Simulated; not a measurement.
# Re2, RPBE with spin-orbit coupling: a self-consistent calculation at fixed positions

Program: an electronic-structure code (development build), plane waves with its own PAW datasets. The cell is a known structure type with other elements put in, at an estimated volume. It was generated, and needn't be a real material.

## Input

Lengths are in Å, energies in eV and positions fractional. Keys for the starting density, mixing and convergence are left out.

```yaml
crystal:
  lattice:
    - [1.39472925, 2.41574012, 0.0]
    - [-1.39472925, 2.41574012, 0.0]
    - [0.0, 0.0, 4.37407233]
  atoms:
    - { symbol: Re, position: [0.33333, 0.33334, 0.75], spin: 2, spin_axis: [0.0, 0.0, 1.0] }
    - { symbol: Re, position: [0.66666, 0.66667, 0.25], spin: 2, spin_axis: [0.0, 0.0, 1.0] }
kpoints:
  mp_grid: { grid: [7, 7, 4], shift: [0.0, 0.0, 0.5] }
magnetization:
  noncollinear: true
  spin_orbit: true
scf:
  occupations: { method: fermi_dirac }
hamiltonian:
  pseudopotentials: { kind: paw_fr }
  xc: rpbe
basis:
  ecutwfc: 420
```

## Result

- Free energy: -21815.7896 eV per cell, -10907.8948 eV per atom (its zero depends on the PAW datasets)
- Energy extrapolated to zero smearing: -21815.7690 eV per cell
- Valence electrons: 30
- k-points at the start of the run: 16
- Spin: spinor wavefunctions, with every site's spin moment under 0.01 μB

Electrons near each atom are the smooth valence density's integral over a sphere (radii in Å: Re 1.40). The spheres may overlap, only waves up to 11 Å⁻¹ are summed, and the values aren't ionic charges.

| Atom | Electrons |
|---|---|
| Re 1 | 13.97 |
| Re 2 | 13.97 |

Long-wave Fourier components of the smooth valence density, as its integral over the cell times exp(-iG·r), in electrons:

| h k l | d, Å | Re | Im |
|---|---|---|---|
| 0 1 0 | 2.416 | -6.20 | 0.00 |
| 1 0 0 | 2.416 | -6.20 | 0.00 |
| 1 1 0 | 2.416 | -6.20 | 0.00 |
| 0 0 2 | 2.187 | -10.5 | 0.00 |
| 0 1 1 | 2.115 | 8.64 | 0.00 |
| 0 1 -1 | 2.115 | -8.64 | 0.00 |
| 1 0 1 | 2.115 | 8.64 | 0.00 |
| 1 0 -1 | 2.115 | -8.64 | 0.00 |
| 1 1 1 | 2.115 | -8.64 | 0.00 |
| 1 1 -1 | 2.115 | 8.64 | 0.00 |
| 0 1 2 | 1.621 | 2.83 | 0.00 |
| 0 1 -2 | 1.621 | 2.83 | 0.00 |
| 1 0 2 | 1.621 | 2.83 | 0.00 |
| 1 0 -2 | 1.621 | 2.83 | 0.00 |

This state isn't known to be the ground state.
